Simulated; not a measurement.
# ScRh3, PBE: a self-consistent calculation at fixed positions

Program: an electronic-structure code (development build), plane waves with its own PAW datasets. The cell is strained, with displaced atoms. It was generated, and needn't be a real material.

## Input

Lengths are in Å, energies in eV and positions fractional. Keys for the starting density, mixing and convergence are left out.

```yaml
crystal:
  lattice:
    - [4.005587, 0.015117, 0.048765]
    - [0.015117, 3.880672, 0.024692]
    - [0.048765, 0.024692, 3.949421]
  atoms:
    - { symbol: Sc, position: [0.024421, 0.986879, 0.957555] }
    - { symbol: Rh, position: [0.049246, 0.464084, 0.491129] }
    - { symbol: Rh, position: [0.553963, 0.041293, 0.490637] }
    - { symbol: Rh, position: [0.457215, 0.498442, 0.956108] }
kpoints:
  mp_grid: { grid: [5, 5, 5], shift: [0.5, 0.0, 0.5] }
magnetization:
  spin_polarized: false
scf:
  occupations: { method: fermi_dirac }
  lower_state_search: "off"
hamiltonian:
  pseudopotentials: { kind: paw }
  xc: pbe
basis:
  ecutwfc: 420
```

## Result

- Free energy: -21346.1388 eV per cell, -5336.5347 eV per atom (its zero depends on the PAW datasets)
- Energy extrapolated to zero smearing: -21346.0752 eV per cell
- Valence electrons: 62
- k-points at the start of the run: 63
- Spin: not polarised

Electrons near each atom are the smooth valence density's integral over a sphere (radii in Å: Sc 1.40, Rh 1.40). The spheres may overlap, only waves up to 11 Å⁻¹ are summed, and the values aren't ionic charges.

| Atom | Electrons |
|---|---|
| Sc 1 | 9.93 |
| Rh 2 | 16.43 |
| Rh 3 | 16.36 |
| Rh 4 | 16.41 |

Long-wave Fourier components of the smooth valence density, as the integral over the cell of the density times exp(-iG·r), in electrons:

| h k l | d, Å | Re | Im |
|---|---|---|---|
| 1 0 0 | 4.005 | -4.66 | -4.29 |
| 0 0 1 | 3.948 | -5.84 | 4.10 |
| 0 1 0 | 3.880 | -5.20 | -5.62 |
| 1 0 1 | 2.847 | -2.80 | -4.89 |
| 1 1 0 | 2.797 | -2.71 | 8.86 |
| 0 1 1 | 2.785 | -4.24 | 4.00 |
| 1 0 -1 | 2.778 | -4.73 | -2.69 |
| 1 -1 0 | 2.776 | -3.14 | 7.08 |
| 0 1 -1 | 2.750 | -3.44 | 6.30 |
| 1 1 1 | 2.311 | 26.8 | 0.83 |
| 1 -1 1 | 2.280 | 26.7 | 0.37 |
| 1 -1 -1 | 2.263 | 26.5 | -7.91 |
| 1 1 -1 | 2.255 | 26.4 | -7.44 |
| 2 0 0 | 2.002 | 20.2 | -5.90 |

This state isn't known to be the ground state.
